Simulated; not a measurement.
# CrSbSr2O6, PBE +U: a self-consistent calculation at fixed positions

Program: an electronic-structure code (development build), plane waves with its own PAW datasets. The cell is a known structure type with other elements put in, at an estimated volume. It was generated, and needn't be a real material.

## Input

Lengths are in Å, energies in eV and positions fractional. Keys for the starting density, mixing and convergence are left out.

```yaml
crystal:
  lattice:
    - [0.0, 3.95389048, 3.95389048]
    - [3.95389048, 0.0, 3.95389048]
    - [3.95389048, 3.95389048, 0.0]
  atoms:
    - { symbol: Cr, position: [0.0, 0.0, 0.0], spin: 3.0 }
    - { symbol: Sb, position: [0.5, 0.5, 0.5] }
    - { symbol: Sr, position: [0.25, 0.25, 0.25] }
    - { symbol: Sr, position: [0.75, 0.75, 0.75] }
    - { symbol: O, position: [0.750386298, 0.249613702, 0.249613702] }
    - { symbol: O, position: [0.249613702, 0.750386298, 0.750386298] }
    - { symbol: O, position: [0.249613702, 0.750386298, 0.249613702] }
    - { symbol: O, position: [0.750386298, 0.249613702, 0.750386298] }
    - { symbol: O, position: [0.249613702, 0.249613702, 0.750386298] }
    - { symbol: O, position: [0.750386298, 0.750386298, 0.249613702] }
kpoints:
  mp_grid: { grid: [4, 4, 4], shift: [0.0, 0.0, 0.0] }
magnetization:
  spin_polarized: true
scf:
  occupations: { method: fermi_dirac, width: 0.0207 }
hamiltonian:
  pseudopotentials: { kind: paw }
  xc: pbe
  hubbard:
    projectors: all-electron-ortho-atomic
    sites: [{ species: Cr, l: d, u_eff: 2.48 }]
basis:
  ecutwfc: 420
```

## Result

- Free energy: -20361.0135 eV per cell, -2036.1014 eV per atom (its zero depends on the PAW datasets)
- Energy extrapolated to zero smearing: -20361.0135 eV per cell
- Valence electrons: 85
- k-points at the start of the run: 8
- Spin: collinear
- Total spin moment of the cell: about 3.0 μB

Electrons near each atom are the smooth valence density's integral over a sphere (radii in Å: Cr 1.40, Sb 1.40, Sr 1.40, O 0.95). The spheres may overlap, only waves up to 11 Å⁻¹ are summed, and the values aren't ionic charges. The spin moments are the program's own, from other spheres that don't overlap.

| Atom | Electrons | Spin moment, μB |
|---|---|---|
| Cr 1 | 14.06 | 2.38 |
| Sb 2 | 14.03 | 0.00 |
| Sr 3 | 8.04 | 0.00 |
| Sr 4 | 8.04 | 0.00 |
| O 5 | 5.76 | 0.01 |
| O 6 | 5.76 | 0.01 |
| O 7 | 5.76 | 0.01 |
| O 8 | 5.76 | 0.01 |
| O 9 | 5.76 | 0.01 |
| O 10 | 5.76 | 0.01 |

Eigenvalues of the Hubbard occupation matrices (spin up; spin down):

- Cr 1 3d: 0.30 0.30 0.98 0.98 0.98; 0.11 0.11 0.11 0.23 0.23

Long-wave Fourier components of the smooth valence density, as the integral over the cell of the density times exp(-iG·r), in electrons:

| h k l | d, Å | Re | Im |
|---|---|---|---|
| 0 1 0 | 4.566 | 0.12 | 0.00 |
| 1 0 0 | 4.566 | 0.12 | 0.00 |
| 0 0 1 | 4.566 | 0.12 | 0.00 |
| 1 1 1 | 4.566 | 0.12 | 0.00 |
| 1 1 0 | 3.954 | 19.3 | 0.00 |
| 0 1 1 | 3.954 | 19.3 | 0.00 |
| 1 0 1 | 3.954 | 19.3 | 0.00 |
| 1 2 1 | 2.796 | 16.8 | 0.00 |
| 1 -1 0 | 2.796 | 16.8 | 0.00 |
| 2 1 1 | 2.796 | 16.8 | 0.00 |
| 0 1 -1 | 2.796 | 16.8 | 0.00 |
| 1 0 -1 | 2.796 | 16.8 | 0.00 |
| 1 1 2 | 2.796 | 16.8 | 0.00 |
| 1 2 0 | 2.384 | 0.65 | 0.00 |

This state isn't known to be the ground state.
